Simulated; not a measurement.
# Ga2Mo6, PBE: a self-consistent calculation at fixed positions

Program: an electronic-structure code (development build), plane waves with its own PAW datasets. The cell is disordered. It was generated, and needn't be a real material.

## Input

Lengths are in Å, energies in eV and positions fractional. Keys for the starting density, mixing and convergence are left out.

```yaml
crystal:
  lattice:
    - [4.665471, 0.5219, 0.471847]
    - [0.068816, 5.243534, 1.055036]
    - [-1.085274, 0.057845, 5.26604]
  atoms:
    - { symbol: Ga, position: [0.71983, 0.902064, 0.988355] }
    - { symbol: Ga, position: [0.438653, 0.690591, 0.25382] }
    - { symbol: Mo, position: [0.959035, 0.51038, 0.353475] }
    - { symbol: Mo, position: [0.036415, 0.995789, 0.340584] }
    - { symbol: Mo, position: [0.267804, 0.713247, 0.79881] }
    - { symbol: Mo, position: [0.289537, 0.213363, 0.765642] }
    - { symbol: Mo, position: [0.489149, 0.226109, 0.247901] }
    - { symbol: Mo, position: [0.813461, 0.477087, 0.871759] }
kpoints:
  mp_grid: { grid: [4, 4, 4], shift: [0.0, 0.5, 0.0] }
magnetization:
  spin_polarized: false
scf:
  occupations: { method: fermi_dirac }
  lower_state_search: "off"
hamiltonian:
  pseudopotentials: { kind: paw }
  xc: pbe
basis:
  ecutwfc: 420
```

## Result

- Free energy: -37296.2100 eV per cell, -4662.0263 eV per atom (its zero depends on the PAW datasets)
- Energy extrapolated to zero smearing: -37296.0818 eV per cell
- Valence electrons: 110
- k-points at the start of the run: 32
- Spin: not polarised

Electrons near each atom are the smooth valence density's integral over a sphere (radii in Å: Ga 1.40, Mo 1.40). The spheres may overlap, only waves up to 11 Å⁻¹ are summed, and the values aren't ionic charges.

| Atom | Electrons |
|---|---|
| Ga 1 | 12.84 |
| Ga 2 | 12.83 |
| Mo 3 | 12.96 |
| Mo 4 | 12.94 |
| Mo 5 | 12.89 |
| Mo 6 | 12.82 |
| Mo 7 | 12.82 |
| Mo 8 | 12.82 |

Long-wave Fourier components of the smooth valence density, as its integral over the cell times exp(-iG·r), in electrons:

| h k l | d, Å | Re | Im |
|---|---|---|---|
| 0 0 1 | 5.221 | 10.6 | -10.1 |
| 0 1 0 | 5.168 | -4.38 | 5.28 |
| 1 0 0 | 4.630 | -1.73 | -4.97 |
| 0 1 1 | 4.154 | 3.54 | 1.54 |
| 1 1 0 | 3.772 | -4.88 | -2.65 |
| 1 0 -1 | 3.718 | -16.8 | 8.98 |
| 0 1 -1 | 3.327 | 0.27 | 9.16 |
| 1 0 1 | 3.256 | -3.54 | 14.3 |
| 1 -1 0 | 3.196 | -1.41 | -2.95 |
| 1 1 1 | 3.135 | -3.57 | -3.96 |
| 1 -1 -1 | 3.051 | -3.10 | 8.88 |
| 1 1 -1 | 2.986 | -8.37 | 10.6 |
| 0 0 2 | 2.610 | -23.3 | 25.3 |
| 0 2 0 | 2.584 | -2.00 | -4.09 |

This state isn't known to be the ground state.
